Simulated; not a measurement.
# Pt4Ag4In8, r2SCAN: a self-consistent calculation at fixed positions

Program: an electronic-structure code (development build), plane waves with its own PAW datasets. The cell is a known structure type with other elements put in, at an estimated volume. It was generated, and needn't be a real material.

## Input

Lengths are in Å, energies in eV and positions fractional. Keys for the starting density, mixing and convergence are left out.

```yaml
crystal:
  lattice:
    - [0.0, 0.0, 9.103958]
    - [4.49102, 0.0, 0.0]
    - [2.24551, 8.513283, -4.551979]
  atoms:
    - { symbol: Pt, position: [0.4006, 0.3534, 0.2932] }
    - { symbol: Pt, position: [0.1074, 0.6466, 0.7068] }
    - { symbol: Pt, position: [0.5994, 0.6466, 0.7068] }
    - { symbol: Pt, position: [0.8926, 0.3534, 0.2932] }
    - { symbol: Ag, position: [0.6866, 0.8134, 0.3732] }
    - { symbol: Ag, position: [0.3134, 0.1866, 0.6268] }
    - { symbol: In, position: [0.5848, 0.4152, 0.1696] }
    - { symbol: In, position: [0.4152, 0.5848, 0.8304] }
    - { symbol: In, position: [0.0753, 0.4247, 0.1506] }
    - { symbol: In, position: [0.9247, 0.5753, 0.8494] }
    - { symbol: Ag, position: [0.2595, 0.0, 0.0] }
    - { symbol: Ag, position: [0.7405, 0.0, 0.0] }
    - { symbol: In, position: [0.6324, 0.2091, 0.5818] }
    - { symbol: In, position: [0.0506, 0.7909, 0.4182] }
    - { symbol: In, position: [0.3676, 0.7909, 0.4182] }
    - { symbol: In, position: [0.9494, 0.2091, 0.5818] }
kpoints:
  mp_grid: { grid: [3, 4, 2], shift: [0.0, 0.5, 0.0] }
magnetization:
  spin_polarized: false
scf:
  occupations: { method: fermi_dirac, width: 0.149 }
  lower_state_search: "off"
hamiltonian:
  pseudopotentials: { kind: paw }
  xc: r2scan
basis:
  ecutwfc: 500
```

## Result

- Free energy: -125457.8479 eV per cell, -7841.1155 eV per atom (its zero depends on the PAW datasets)
- Energy extrapolated to zero smearing: -125457.6128 eV per cell
- Valence electrons: 252
- k-points at the start of the run: 12
- Spin: not polarised

Electrons near each atom are the smooth valence density's integral over a sphere (radii in Å: Pt 1.40, Ag 1.40, In 1.40). The spheres may overlap, only waves up to 11 Å⁻¹ are summed, and the values aren't ionic charges.

| Atom | Electrons |
|---|---|
| Pt 1 | 17.23 |
| Pt 2 | 17.23 |
| Pt 3 | 17.23 |
| Pt 4 | 17.23 |
| Ag 5 | 17.98 |
| Ag 6 | 17.98 |
| In 7 | 11.71 |
| In 8 | 11.71 |
| In 9 | 11.58 |
| In 10 | 11.58 |
| Ag 11 | 17.80 |
| Ag 12 | 17.80 |
| In 13 | 11.65 |
| In 14 | 11.65 |
| In 15 | 11.65 |
| In 16 | 11.65 |

Long-wave Fourier components of the smooth valence density, as its integral over the cell times exp(-iG·r), in electrons:

| h k l | d, Å | Re | Im |
|---|---|---|---|
| 0 0 1 | 8.513 | -23.3 | 0.00 |
| 1 0 0 | 8.028 | -9.74 | 0.00 |
| 1 0 -1 | 8.028 | -9.74 | 0.00 |
| 1 0 1 | 4.816 | 17.4 | 0.00 |
| 1 0 -2 | 4.816 | 17.4 | 0.00 |
| 2 0 -1 | 4.552 | -33.8 | 0.00 |
| 0 1 0 | 4.343 | -15.4 | 0.00 |
| 0 1 1 | 4.343 | -15.4 | 0.00 |
| 0 0 2 | 4.257 | -14.2 | 0.00 |
| 1 1 0 | 4.028 | -10.0 | 0.00 |
| 1 -1 -1 | 4.028 | -10.0 | 0.00 |
| 2 0 0 | 4.014 | -2.99 | 0.00 |
| 2 0 -2 | 4.014 | -2.98 | 0.00 |
| 1 1 1 | 3.641 | -0.55 | 0.00 |

This state isn't known to be the ground state.
